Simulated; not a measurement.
# MnNbF6, r2SCAN +U: a self-consistent calculation at fixed positions

Program: an electronic-structure code (development build), plane waves with its own PAW datasets. The cell is strained, with displaced atoms. It was generated, and needn't be a real material. It carries a charge of +2 e.

## Input

Lengths are in Å, energies in eV and positions fractional. Keys for the starting density, mixing and convergence are left out.

```yaml
crystal:
  lattice:
    - [5.456831, -0.033009, 0.033526]
    - [-2.757002, 4.663951, -0.015777]
    - [0.04894, -3.097279, 4.832865]
  atoms:
    - { symbol: Mn, position: [0.502949, 0.004276, 0.494284] }
    - { symbol: Nb, position: [0.001881, 0.017586, 0.998888] }
    - { symbol: F, position: [0.340742, 0.492757, 0.241488] }
    - { symbol: F, position: [0.759509, 0.091985, 0.233439] }
    - { symbol: F, position: [0.15138, 0.905594, 0.234206] }
    - { symbol: F, position: [0.649956, 0.51051, 0.74309] }
    - { symbol: F, position: [0.227941, 0.89186, 0.752698] }
    - { symbol: F, position: [0.868124, 0.116004, 0.760415] }
kpoints:
  mp_grid: { grid: [4, 5, 4], shift: [0.5, 0.5, 0.0] }
magnetization:
  spin_polarized: true
scf:
  occupations: { method: cold, width: 0.0961 }
hamiltonian:
  pseudopotentials: { kind: paw }
  xc: r2scan
  hubbard:
    projectors: all-electron-ortho-atomic
    sites: [{ species: Mn, l: d, u_eff: 5.06 }]
total_charge: 2
basis:
  ecutwfc: 500
```

## Result

- Free energy: -13339.8976 eV per cell, -1667.4872 eV per atom (its zero depends on the PAW datasets)
- Energy extrapolated to zero smearing: -13339.8976 eV per cell
- Valence electrons: 68
- k-points at the start of the run: 40
- Spin: collinear
- Total spin moment of the cell: about 4.0 μB

Electrons near each atom are the smooth valence density's integral over a sphere (radii in Å: Mn 1.40, Nb 1.40, F 0.96). The spheres may overlap, only waves up to 11 Å⁻¹ are summed, and the values aren't ionic charges. The spin moments are the program's own, from other spheres that don't overlap.

| Atom | Electrons | Spin moment, μB |
|---|---|---|
| Mn 1 | 13.51 | 3.71 |
| Nb 2 | 11.30 | 0.01 |
| F 3 | 6.69 | -0.05 |
| F 4 | 6.72 | 0.00 |
| F 5 | 6.67 | -0.02 |
| F 6 | 6.65 | -0.10 |
| F 7 | 6.69 | -0.01 |
| F 8 | 6.69 | -0.01 |

Eigenvalues of the Hubbard occupation matrices (spin up; spin down):

- Mn 1 3d: 0.36 0.99 0.99 0.99 0.99; 0.02 0.02 0.03 0.07 0.10

Long-wave Fourier components of the smooth valence density, as the integral over the cell of the density times exp(-iG·r), in electrons:

| h k l | d, Å | Re | Im |
|---|---|---|---|
| 0 0 1 | 4.833 | -1.10 | -0.31 |
| 1 -1 0 | 4.484 | -1.59 | 1.07 |
| 1 0 0 | 4.468 | -0.98 | -0.56 |
| 0 1 -1 | 4.425 | -1.36 | 0.36 |
| 1 -1 1 | 3.981 | 26.9 | 2.25 |
| 0 1 0 | 3.913 | 26.4 | -1.20 |
| 1 0 -1 | 3.913 | 27.1 | -1.68 |
| 1 0 1 | 2.881 | 10.0 | 0.67 |
| 1 -1 -1 | 2.863 | 8.50 | 0.79 |
| 0 1 -2 | 2.857 | 9.10 | -1.63 |
| 2 -1 0 | 2.728 | 1.19 | 0.81 |
| 1 -2 1 | 2.708 | 2.17 | 0.31 |
| 1 1 -1 | 2.680 | 2.27 | -2.05 |
| 1 -1 2 | 2.484 | -5.40 | -0.56 |

This state isn't known to be the ground state.
